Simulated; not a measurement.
# TbO4BrBi2Cs2H4Os, PBE: a self-consistent calculation at fixed positions

Program: an electronic-structure code (development build), plane waves with its own PAW datasets. The cell is a stack of two films. It was generated, and needn't be a real material.

## Input

Lengths are in Å, energies in eV and positions fractional. Keys for the starting density, mixing and convergence are left out.

```yaml
crystal:
  lattice:
    - [4.12621, 0.000912, -0.102089]
    - [0.000912, 4.219451, 0.046174]
    - [-0.428487, 0.193801, 17.592417]
  atoms:
    - { symbol: Tb, position: [0.291781, 0.959439, 0.184611] }
    - { symbol: O, position: [0.790665, 0.958937, 0.113232] }
    - { symbol: O, position: [0.302506, 0.454576, 0.112652] }
    - { symbol: O, position: [0.775925, 0.96979, 0.263832] }
    - { symbol: O, position: [0.296007, 0.466304, 0.260036] }
    - { symbol: Br, position: [0.281748, 0.972286, 0.428329] }
    - { symbol: Bi, position: [0.804538, 0.464842, 0.054265] }
    - { symbol: Bi, position: [0.793126, 0.457683, 0.317326] }
    - { symbol: Cs, position: [0.745969, 0.520838, 0.87135] }
    - { symbol: Cs, position: [0.777485, 0.523256, 0.604349] }
    - { symbol: H, position: [0.758529, 0.012876, 0.737712] }
    - { symbol: H, position: [0.273731, 0.524939, 0.741223] }
    - { symbol: Os, position: [0.257729, 0.017196, 0.738804] }
    - { symbol: H, position: [0.26225, 0.016488, 0.608178] }
    - { symbol: H, position: [0.252584, 0.008645, 0.869675] }
kpoints:
  mp_grid: { grid: [5, 4, 1], shift: [0.0, 0.5, 0.0] }
magnetization:
  spin_polarized: false
scf:
  occupations: { method: fermi_dirac }
  lower_state_search: "off"
hamiltonian:
  pseudopotentials: { kind: paw }
  xc: pbe
basis:
  ecutwfc: 420
```

## Result

- Free energy: -62574.1753 eV per cell, -4171.6117 eV per atom (its zero depends on the PAW datasets)
- Energy extrapolated to zero smearing: -62573.7329 eV per cell
- Valence electrons: 118
- k-points at the start of the run: 10
- Spin: not polarised

Electrons near each atom are the smooth valence density's integral over a sphere (radii in Å: Tb 1.40, O 0.95, Br 1.40, Bi 1.40, Cs 1.40, H 0.66, Os 1.40). The spheres may overlap, only waves up to 11 Å⁻¹ are summed, and the values aren't ionic charges.

| Atom | Electrons |
|---|---|
| Tb 1 | 16.78 |
| O 2 | 5.59 |
| O 3 | 5.60 |
| O 4 | 5.61 |
| O 5 | 5.62 |
| Br 6 | 6.02 |
| Bi 7 | 12.69 |
| Bi 8 | 12.59 |
| Cs 9 | 6.73 |
| Cs 10 | 6.70 |
| H 11 | 0.59 |
| H 12 | 0.58 |
| Os 13 | 14.30 |
| H 14 | 0.55 |
| H 15 | 0.58 |

Long-wave Fourier components of the smooth valence density, as its integral over the cell times exp(-iG·r), in electrons:

| h k l | d, Å | Re | Im |
|---|---|---|---|
| 0 0 1 | 17.573 | 14.9 | -27.4 |
| 0 0 2 | 8.787 | -31.3 | -18.1 |
| 0 0 3 | 5.858 | -1.54 | -8.95 |
| 0 0 4 | 4.393 | 0.48 | -7.86 |
| 0 1 0 | 4.219 | 2.11 | -0.79 |
| 0 1 1 | 4.123 | -3.78 | 3.63 |
| 1 0 0 | 4.122 | 0.54 | -2.19 |
| 0 1 -1 | 4.082 | -4.99 | -4.46 |
| 1 0 -1 | 4.058 | -3.74 | 3.11 |
| 1 0 1 | 3.970 | 4.72 | 4.50 |
| 0 1 2 | 3.836 | -17.2 | -9.54 |
| 1 0 -2 | 3.805 | 13.5 | 17.5 |
| 0 1 -2 | 3.771 | -21.4 | 8.36 |
| 1 0 2 | 3.664 | -5.34 | 20.0 |

This state isn't known to be the ground state.
